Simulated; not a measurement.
# Tl4Ca8Cl4O13, PBE: a self-consistent calculation at fixed positions

Program: an electronic-structure code (development build), plane waves with its own PAW datasets. The cell is a crystal's, with a point defect. It was generated, and needn't be a real material.

## Input

Lengths are in Å, energies in eV and positions fractional. Keys for the starting density, mixing and convergence are left out.

```yaml
crystal:
  lattice:
    - [5.877775, 3.461588, 0.057898]
    - [-1.934856, 3.419321, 0.01641]
    - [4.005834, 0.169495, 18.570309]
  atoms:
    - { symbol: Tl, position: [0.462313, 0.878272, 0.746828] }
    - { symbol: Tl, position: [0.95322, 0.393614, 0.747311] }
    - { symbol: Tl, position: [0.052793, 0.620889, 0.253717] }
    - { symbol: Tl, position: [0.533546, 0.12259, 0.24299] }
    - { symbol: Ca, position: [0.367773, 0.281058, 0.607986] }
    - { symbol: Ca, position: [0.860071, 0.799938, 0.612399] }
    - { symbol: Ca, position: [0.271863, 0.057138, 0.110892] }
    - { symbol: Ca, position: [0.783857, 0.574047, 0.101793] }
    - { symbol: Ca, position: [0.232385, 0.458106, 0.889726] }
    - { symbol: Ca, position: [0.713152, 0.955174, 0.887324] }
    - { symbol: Ca, position: [0.136359, 0.181048, 0.387687] }
    - { symbol: Ca, position: [0.639327, 0.701588, 0.397226] }
    - { symbol: Cl, position: [0.246695, 0.733344, 0.499542] }
    - { symbol: Cl, position: [0.741871, 0.2343, 0.499768] }
    - { symbol: Cl, position: [0.004959, 0.003151, 0.00113] }
    - { symbol: Cl, position: [0.501142, 0.500562, 0.002814] }
    - { symbol: O, position: [0.014477, 0.342877, 0.630424] }
    - { symbol: O, position: [0.510634, 0.805125, 0.631107] }
    - { symbol: O, position: [0.091745, 0.547142, 0.139151] }
    - { symbol: O, position: [0.582389, 0.087877, 0.134259] }
    - { symbol: O, position: [0.402266, 0.930084, 0.869459] }
    - { symbol: O, position: [0.893887, 0.41583, 0.862799] }
    - { symbol: O, position: [0.472127, 0.16898, 0.370055] }
    - { symbol: O, position: [0.979409, 0.65813, 0.363575] }
    - { symbol: O, position: [0.294728, 0.360149, 0.746214] }
    - { symbol: O, position: [0.76454, 0.897743, 0.747579] }
    - { symbol: O, position: [0.201821, 0.110913, 0.2548] }
    - { symbol: O, position: [0.71325, 0.625498, 0.248203] }
    - { symbol: O, position: [0.876554, 0.093264, 0.219186] }
kpoints:
  mp_grid: { grid: [3, 5, 1], shift: [0.5, 0.0, 0.0] }
magnetization:
  spin_polarized: false
scf:
  occupations: { method: fermi_dirac }
  lower_state_search: "off"
hamiltonian:
  pseudopotentials: { kind: paw }
  xc: pbe
total_charge: 1
basis:
  ecutwfc: 420
```

## Result

- Free energy: -72034.0722 eV per cell, -2483.9335 eV per atom (its zero depends on the PAW datasets)
- Energy extrapolated to zero smearing: -72033.9154 eV per cell
- Valence electrons: 237
- k-points at the start of the run: 8
- Spin: not polarised

Electrons near each atom are the smooth valence density's integral over a sphere (radii in Å: Tl 1.40, Ca 1.40, Cl 1.28, O 0.95). The spheres may overlap, only waves up to 11 Å⁻¹ are summed, and the values aren't ionic charges.

| Atom | Electrons |
|---|---|
| Tl 1 | 11.45 |
| Tl 2 | 11.33 |
| Tl 3 | 11.51 |
| Tl 4 | 11.42 |
| Ca 5 | 8.54 |
| Ca 6 | 8.57 |
| Ca 7 | 8.54 |
| Ca 8 | 8.43 |
| Ca 9 | 8.49 |
| Ca 10 | 8.56 |
| Ca 11 | 8.56 |
| Ca 12 | 8.48 |
| Cl 13 | 6.22 |
| Cl 14 | 6.24 |
| Cl 15 | 6.23 |
| Cl 16 | 6.23 |
| O 17 | 5.62 |
| O 18 | 5.63 |
| O 19 | 5.61 |
| O 20 | 5.66 |
| O 21 | 5.62 |
| O 22 | 5.60 |
| O 23 | 5.55 |
| O 24 | 5.67 |
| O 25 | 5.58 |
| O 26 | 5.63 |
| O 27 | 5.61 |
| O 28 | 5.47 |
| O 29 | 5.36 |

Long-wave Fourier components of the smooth valence density, as its integral over the cell times exp(-iG·r), in electrons:

| h k l | d, Å | Re | Im |
|---|---|---|---|
| 0 0 1 | 18.547 | 0.20 | -5.54 |
| 0 0 2 | 9.274 | -40.7 | -3.94 |
| 1 0 1 | 6.728 | 0.39 | -5.94 |
| 1 0 0 | 6.687 | 1.77 | 3.04 |
| 0 0 3 | 6.182 | -2.44 | 3.92 |
| 1 0 2 | 6.015 | -2.54 | -3.29 |
| 1 0 -1 | 5.929 | -0.21 | 7.63 |
| 1 0 3 | 5.064 | 1.73 | 0.51 |
| 1 0 -2 | 4.979 | -6.42 | -1.68 |
| 0 0 4 | 4.637 | -12.6 | 5.12 |
| 1 0 4 | 4.219 | -0.28 | 1.27 |
| 1 0 -3 | 4.150 | 1.44 | -6.47 |
| 0 1 0 | 3.910 | 4.95 | -3.26 |
| 0 1 -1 | 3.903 | 4.01 | 3.01 |

This state isn't known to be the ground state.
